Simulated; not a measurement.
# La4NiLiO8, r2SCAN: a self-consistent calculation at fixed positions

Program: an electronic-structure code (development build), plane waves with its own PAW datasets. The cell is a known structure type with other elements put in, then strained and with its atoms displaced. It was generated, and needn't be a real material.

## Input

Lengths are in Å, energies in eV and positions fractional. Keys for the starting density, mixing and convergence are left out.

```yaml
crystal:
  lattice:
    - [-5.046628, 0.032311, 0.000135]
    - [0.032307, -5.108964, 0.041559]
    - [-0.016323, 2.502429, 6.374357]
  atoms:
    - { symbol: La, position: [0.020305, 0.354438, 0.732597] }
    - { symbol: La, position: [0.995278, 0.583978, 0.250564] }
    - { symbol: La, position: [0.526615, 0.882447, 0.695765] }
    - { symbol: La, position: [0.507038, 0.145327, 0.294752] }
    - { symbol: Ni, position: [0.003348, 0.007022, 0.011397] }
    - { symbol: Li, position: [0.498068, 0.554329, 0.012941] }
    - { symbol: O, position: [0.774965, 0.736242, 0.988583] }
    - { symbol: O, position: [0.260446, 0.202232, 0.037609] }
    - { symbol: O, position: [0.77381, 0.234209, 0.007552] }
    - { symbol: O, position: [0.218093, 0.793621, 0.001491] }
    - { symbol: O, position: [0.025263, 0.188861, 0.347546] }
    - { symbol: O, position: [0.982828, 0.815522, 0.650587] }
    - { symbol: O, position: [0.481704, 0.687566, 0.372648] }
    - { symbol: O, position: [0.55383, 0.322381, 0.629776] }
kpoints:
  mp_grid: { grid: [4, 4, 3], shift: [0.5, 0.0, 0.5] }
magnetization:
  spin_polarized: false
scf:
  occupations: { method: cold, width: 0.1126 }
  lower_state_search: "off"
hamiltonian:
  pseudopotentials: { kind: paw }
  xc: r2scan
basis:
  ecutwfc: 500
```

## Result

- Free energy: -35673.5008 eV per cell, -2548.1072 eV per atom (its zero depends on the PAW datasets)
- Energy extrapolated to zero smearing: -35673.4956 eV per cell
- Valence electrons: 113
- k-points at the start of the run: 24
- Spin: not polarised

Electrons near each atom are the smooth valence density's integral over a sphere (radii in Å: La 1.40, Ni 1.38, Li 1.40, O 0.95). The spheres may overlap, only waves up to 11 Å⁻¹ are summed, and the values aren't ionic charges.

| Atom | Electrons |
|---|---|
| La 1 | 8.29 |
| La 2 | 8.44 |
| La 3 | 8.47 |
| La 4 | 8.48 |
| Ni 5 | 21.61 |
| Li 6 | 4.23 |
| O 7 | 5.88 |
| O 8 | 6.01 |
| O 9 | 5.97 |
| O 10 | 6.06 |
| O 11 | 5.74 |
| O 12 | 5.70 |
| O 13 | 5.79 |
| O 14 | 5.78 |

Long-wave Fourier components of the smooth valence density, as its integral over the cell times exp(-iG·r), in electrons:

| h k l | d, Å | Re | Im |
|---|---|---|---|
| 0 0 1 | 6.394 | 21.3 | -2.88 |
| 1 0 0 | 5.046 | 16.2 | 1.47 |
| 0 1 0 | 4.771 | 15.5 | -2.55 |
| 0 1 -1 | 4.717 | 18.3 | -0.37 |
| 1 0 1 | 3.962 | 14.9 | -1.72 |
| 1 0 -1 | 3.961 | 23.0 | -0.53 |
| 1 -1 0 | 3.487 | 10.0 | -1.35 |
| 1 -1 1 | 3.467 | 13.5 | -3.77 |
| 1 1 0 | 3.446 | 9.66 | -3.68 |
| 1 1 -1 | 3.426 | 14.7 | -2.37 |
| 0 1 1 | 3.300 | 10.7 | 0.85 |
| 0 1 -2 | 3.247 | 15.5 | 5.09 |
| 0 0 2 | 3.197 | 14.4 | -5.70 |
| 1 -1 -1 | 2.772 | 10.5 | -2.22 |

This state isn't known to be the ground state.
